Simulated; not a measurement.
# O2Na5SNi, a composed functional: a self-consistent calculation at fixed positions

Program: an electronic-structure code (development build), plane waves with its own PAW datasets. The cell is strained, with displaced atoms. It was generated, and needn't be a real material.

## Input

Lengths are in Å, energies in eV and positions fractional. Keys for the starting density, mixing and convergence are left out.

```yaml
crystal:
  lattice:
    - [4.402112, -0.053184, 0.036225]
    - [-0.053184, 4.477639, 0.009914]
    - [0.064367, 0.017616, 7.964952]
  atoms:
    - { symbol: O, position: [0.968519, 0.967521, 0.218653] }
    - { symbol: O, position: [0.017581, 0.008186, 0.772791] }
    - { symbol: Na, position: [0.976819, 0.498863, 0.260602] }
    - { symbol: Na, position: [0.51467, 0.023275, 0.255782] }
    - { symbol: Na, position: [0.9644, 0.519894, 0.746617] }
    - { symbol: Na, position: [0.505736, 0.985589, 0.745147] }
    - { symbol: S, position: [0.505204, 0.481751, 0.501126] }
    - { symbol: Na, position: [0.988419, 0.985032, 0.498673] }
    - { symbol: Ni, position: [0.026209, 0.002378, 0.998601] }
kpoints:
  mp_grid: { grid: [4, 4, 3], shift: [0.5, 0.5, 0.5] }
magnetization:
  spin_polarized: false
scf:
  occupations: { method: methfessel_paxton, width: 0.1339 }
  lower_state_search: "off"
hamiltonian:
  pseudopotentials: { kind: paw }
  xc: { exchange: { slater: 0.29, rpw86: 0.71 }, correlation: lda }
basis:
  ecutwfc: 420
```

## Result

- Free energy: -15404.9834 eV per cell, -1711.6648 eV per atom (its zero depends on the PAW datasets)
- Energy extrapolated to zero smearing: -15404.9716 eV per cell
- Valence electrons: 81
- k-points at the start of the run: 24
- Spin: not polarised

Electrons near each atom are the smooth valence density's integral over a sphere (radii in Å: O 0.95, Na 1.40, S 1.32, Ni 1.38). The spheres may overlap, only waves up to 11 Å⁻¹ are summed, and the values aren't ionic charges.

| Atom | Electrons |
|---|---|
| O 1 | 5.72 |
| O 2 | 5.70 |
| Na 3 | 8.49 |
| Na 4 | 8.54 |
| Na 5 | 8.45 |
| Na 6 | 8.49 |
| S 7 | 5.33 |
| Na 8 | 8.46 |
| Ni 9 | 18.21 |

Long-wave Fourier components of the smooth valence density, as its integral over the cell times exp(-iG·r), in electrons:

| h k l | d, Å | Re | Im |
|---|---|---|---|
| 0 0 1 | 7.964 | 3.88 | 0.20 |
| 0 1 0 | 4.477 | 29.7 | 1.26 |
| 1 0 0 | 4.401 | 29.2 | 2.33 |
| 0 0 2 | 3.982 | -12.7 | 0.54 |
| 0 1 1 | 3.910 | 12.3 | 0.00 |
| 0 1 -1 | 3.894 | 15.0 | -0.58 |
| 1 0 1 | 3.879 | 14.5 | -3.13 |
| 1 0 -1 | 3.825 | 11.5 | -3.21 |
| 1 -1 0 | 3.177 | 6.22 | -5.75 |
| 1 1 0 | 3.101 | 5.19 | -0.49 |
| 0 1 2 | 2.982 | 9.49 | -1.52 |
| 1 0 2 | 2.977 | 9.41 | -4.82 |
| 0 1 -2 | 2.968 | 8.40 | -0.36 |
| 1 -1 1 | 2.959 | 6.94 | -0.93 |

This state isn't known to be the ground state.
